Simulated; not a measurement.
# Sn4MgBaO8, a composed functional: a self-consistent calculation at fixed positions

Program: an electronic-structure code (development build), plane waves with its own PAW datasets. The cell is a known structure type with other elements put in, then strained and with its atoms displaced. It was generated, and needn't be a real material.

## Input

Lengths are in Å, energies in eV and positions fractional. Keys for the starting density, mixing and convergence are left out.

```yaml
crystal:
  lattice:
    - [-0.073886, -0.041858, 5.564238]
    - [4.280215, -4.880754, 2.760382]
    - [4.32579, 4.855379, -2.878541]
  atoms:
    - { symbol: Sn, position: [0.624155, 0.131966, 0.447198] }
    - { symbol: Sn, position: [0.287032, 0.887836, 0.54557] }
    - { symbol: Sn, position: [0.639646, 0.541694, 0.8878] }
    - { symbol: Sn, position: [0.304334, 0.461449, 0.130484] }
    - { symbol: Mg, position: [0.949844, 0.479754, 0.507715] }
    - { symbol: Ba, position: [0.030879, 0.001855, 0.014248] }
    - { symbol: O, position: [0.285416, 0.123678, 0.461625] }
    - { symbol: O, position: [0.939938, 0.883633, 0.553312] }
    - { symbol: O, position: [0.275299, 0.531309, 0.861296] }
    - { symbol: O, position: [0.929251, 0.452589, 0.125502] }
    - { symbol: O, position: [0.412218, 0.669917, 0.335931] }
    - { symbol: O, position: [0.740718, 0.330301, 0.657479] }
    - { symbol: O, position: [0.583575, 0.170785, 0.175746] }
    - { symbol: O, position: [0.591592, 0.810491, 0.806042] }
kpoints:
  mp_grid: { grid: [4, 3, 3], shift: [0.5, 0.5, 0.0] }
magnetization:
  spin_polarized: false
scf:
  occupations: { method: fermi_dirac, width: 0.0276 }
  lower_state_search: "off"
hamiltonian:
  pseudopotentials: { kind: paw }
  xc: { exchange: slater, correlation: pbe }
basis:
  ecutwfc: 420
```

## Result

- Free energy: -35273.2736 eV per cell, -2519.5195 eV per atom (its zero depends on the PAW datasets)
- Energy extrapolated to zero smearing: -35273.2691 eV per cell
- Valence electrons: 124
- k-points at the start of the run: 18
- Spin: not polarised

Electrons near each atom are the smooth valence density's integral over a sphere (radii in Å: Sn 1.40, Mg 1.40, Ba 1.40, O 0.95). The spheres may overlap, only waves up to 11 Å⁻¹ are summed, and the values aren't ionic charges.

| Atom | Electrons |
|---|---|
| Sn 1 | 13.26 |
| Sn 2 | 13.09 |
| Sn 3 | 13.09 |
| Sn 4 | 12.90 |
| Mg 5 | 8.57 |
| Ba 6 | 7.29 |
| O 7 | 5.72 |
| O 8 | 5.65 |
| O 9 | 5.63 |
| O 10 | 5.70 |
| O 11 | 5.73 |
| O 12 | 5.73 |
| O 13 | 5.64 |
| O 14 | 5.65 |

Long-wave Fourier components of the smooth valence density, as its integral over the cell times exp(-iG·r), in electrons:

| h k l | d, Å | Re | Im |
|---|---|---|---|
| 0 1 0 | 6.454 | -10.7 | -2.50 |
| 0 0 1 | 6.415 | -11.7 | -0.79 |
| 1 1 -1 | 4.857 | -12.8 | -0.27 |
| 0 1 -1 | 4.847 | -12.3 | 2.20 |
| 1 0 0 | 4.793 | -13.0 | -1.50 |
| 1 0 -1 | 4.730 | 9.18 | -0.55 |
| 1 1 0 | 4.614 | 10.2 | -1.99 |
| 0 1 1 | 4.302 | -37.3 | 1.24 |
| 1 1 -2 | 3.401 | -9.90 | -3.74 |
| 1 2 -1 | 3.369 | -14.3 | -2.01 |
| 1 -1 0 | 3.369 | -12.2 | -2.66 |
| 1 0 1 | 3.316 | -12.2 | 1.93 |
| 1 0 -2 | 3.254 | 19.7 | 12.2 |
| 1 -1 -1 | 3.244 | 20.1 | 7.89 |

This state isn't known to be the ground state.
